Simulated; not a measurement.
# Si4Cu4La4, PBE: a self-consistent calculation at fixed positions

Program: an electronic-structure code (development build), plane waves with its own PAW datasets. The cell is disordered. It was generated, and needn't be a real material.

## Input

Lengths are in Å, energies in eV and positions fractional. Keys for the starting density, mixing and convergence are left out.

```yaml
crystal:
  lattice:
    - [7.097297, 0.678602, 0.015297]
    - [-0.476585, 6.04171, -0.799364]
    - [0.41436, -1.708444, 5.905494]
  atoms:
    - { symbol: Si, position: [0.780418, 0.828312, 0.315144] }
    - { symbol: Si, position: [0.60909, 0.901427, 0.857764] }
    - { symbol: Si, position: [0.414729, 0.515566, 0.8025] }
    - { symbol: Si, position: [0.685641, 0.460412, 0.587629] }
    - { symbol: Cu, position: [0.481743, 0.877424, 0.196579] }
    - { symbol: Cu, position: [0.910305, 0.182976, 0.298756] }
    - { symbol: Cu, position: [0.811844, 0.149435, 0.673426] }
    - { symbol: Cu, position: [0.476875, 0.080059, 0.628326] }
    - { symbol: La, position: [0.605616, 0.394456, 0.127192] }
    - { symbol: La, position: [0.964209, 0.723284, 0.881679] }
    - { symbol: La, position: [0.151343, 0.759264, 0.399838] }
    - { symbol: La, position: [0.145851, 0.241155, 0.932149] }
kpoints:
  mp_grid: { grid: [3, 3, 3], shift: [0.0, 0.0, 0.0] }
magnetization:
  spin_polarized: false
scf:
  occupations: { method: fermi_dirac }
  lower_state_search: "off"
hamiltonian:
  pseudopotentials: { kind: paw }
  xc: pbe
basis:
  ecutwfc: 420
```

## Result

- Free energy: -54042.2456 eV per cell, -4503.5205 eV per atom (its zero depends on the PAW datasets)
- Energy extrapolated to zero smearing: -54042.0968 eV per cell
- Valence electrons: 136
- k-points at the start of the run: 14
- Spin: not polarised

Electrons near each atom are the smooth valence density's integral over a sphere (radii in Å: Si 1.40, Cu 1.40, La 1.40). The spheres may overlap, only waves up to 11 Å⁻¹ are summed, and the values aren't ionic charges.

| Atom | Electrons |
|---|---|
| Si 1 | 3.62 |
| Si 2 | 3.52 |
| Si 3 | 3.54 |
| Si 4 | 3.67 |
| Cu 5 | 18.82 |
| Cu 6 | 18.70 |
| Cu 7 | 18.93 |
| Cu 8 | 18.82 |
| La 9 | 8.48 |
| La 10 | 8.50 |
| La 11 | 8.38 |
| La 12 | 8.40 |

Long-wave Fourier components of the smooth valence density, as the integral over the cell of the density times exp(-iG·r), in electrons:

| h k l | d, Å | Re | Im |
|---|---|---|---|
| 1 0 0 | 7.118 | -7.23 | 21.4 |
| 0 0 1 | 5.627 | -8.21 | -3.01 |
| 0 1 0 | 5.587 | 36.6 | -19.7 |
| 0 1 -1 | 5.143 | -31.0 | 9.37 |
| 1 0 1 | 4.534 | -3.94 | -8.01 |
| 1 1 0 | 4.475 | 8.00 | -6.16 |
| 1 -1 0 | 4.319 | -31.3 | 19.2 |
| 1 0 -1 | 4.303 | 2.61 | -6.51 |
| 1 -1 1 | 4.199 | 33.2 | 0.75 |
| 1 1 -1 | 4.138 | 16.2 | 0.98 |
| 2 0 0 | 3.559 | 27.0 | 19.9 |
| 0 1 1 | 3.344 | -0.65 | 13.7 |
| 1 1 1 | 3.091 | -33.5 | -13.4 |
| 2 0 1 | 3.084 | 2.45 | -27.8 |

This state isn't known to be the ground state.
